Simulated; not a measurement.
# Rb2Br6W, PBE with spin-orbit coupling: a self-consistent calculation at fixed positions

Program: an electronic-structure code (development build), plane waves with its own PAW datasets. The cell is strained, with displaced atoms. It was generated, and needn't be a real material.

## Input

Lengths are in Å, energies in eV and positions fractional. Keys for the starting density, mixing and convergence are left out.

```yaml
crystal:
  lattice:
    - [0.024739, 5.373481, 5.213021]
    - [5.387229, -0.054944, 5.292704]
    - [5.287982, 5.353918, 0.044303]
  atoms:
    - { symbol: Rb, position: [0.231675, 0.268381, 0.249266] }
    - { symbol: Rb, position: [0.751052, 0.745223, 0.763343] }
    - { symbol: Br, position: [0.761379, 0.232137, 0.251977] }
    - { symbol: Br, position: [0.257188, 0.758588, 0.237713] }
    - { symbol: Br, position: [0.244376, 0.756545, 0.748517] }
    - { symbol: Br, position: [0.759145, 0.232156, 0.763098] }
    - { symbol: Br, position: [0.246532, 0.230231, 0.768686] }
    - { symbol: Br, position: [0.752822, 0.769555, 0.244127] }
    - { symbol: W, position: [0.999824, 0.988556, 0.010526] }
kpoints:
  mp_grid: { grid: [3, 3, 3], shift: [0.0, 0.0, 0.5] }
magnetization:
  noncollinear: true
  spin_orbit: true
scf:
  occupations: { method: fermi_dirac, width: 0.1263 }
hamiltonian:
  pseudopotentials: { kind: paw_fr }
  xc: pbe
basis:
  ecutwfc: 420
```

## Result

- Free energy: -33655.8882 eV per cell, -3739.5431 eV per atom (its zero depends on the PAW datasets)
- Energy extrapolated to zero smearing: -33655.7161 eV per cell
- Valence electrons: 74
- k-points at the start of the run: 14
- Spin: spinor wavefunctions, with every site's spin moment under 0.01 μB

Electrons near each atom are the smooth valence density's integral over a sphere (radii in Å: Rb 1.40, Br 1.40, W 1.40). The spheres may overlap, only waves up to 11 Å⁻¹ are summed, and the values aren't ionic charges.

| Atom | Electrons |
|---|---|
| Rb 1 | 7.43 |
| Rb 2 | 7.43 |
| Br 3 | 6.10 |
| Br 4 | 6.09 |
| Br 5 | 6.08 |
| Br 6 | 6.08 |
| Br 7 | 6.11 |
| Br 8 | 6.16 |
| W 9 | 12.18 |

Long-wave Fourier components of the smooth valence density, as its integral over the cell times exp(-iG·r), in electrons:

| h k l | d, Å | Re | Im |
|---|---|---|---|
| 0 1 0 | 6.227 | 13.9 | 0.90 |
| 1 1 1 | 6.143 | 12.1 | 0.04 |
| 1 0 0 | 6.102 | 13.4 | 0.01 |
| 0 0 1 | 6.073 | 13.9 | -0.77 |
| 1 0 1 | 5.391 | 8.36 | -0.96 |
| 0 1 1 | 5.324 | 8.31 | 0.67 |
| 1 1 0 | 5.230 | 8.31 | 0.58 |
| 1 -1 0 | 3.814 | 11.4 | 1.49 |
| 1 2 1 | 3.775 | 11.5 | -0.13 |
| 0 1 -1 | 3.766 | 11.5 | 0.93 |
| 1 1 2 | 3.762 | 11.3 | -1.76 |
| 2 1 1 | 3.741 | 11.3 | 1.23 |
| 1 0 -1 | 3.688 | 11.2 | 1.00 |
| 1 -1 1 | 3.263 | 10.4 | -0.99 |

A later search on this cell and these settings reached a state 25 meV per atom lower, so the state above isn't the ground state.
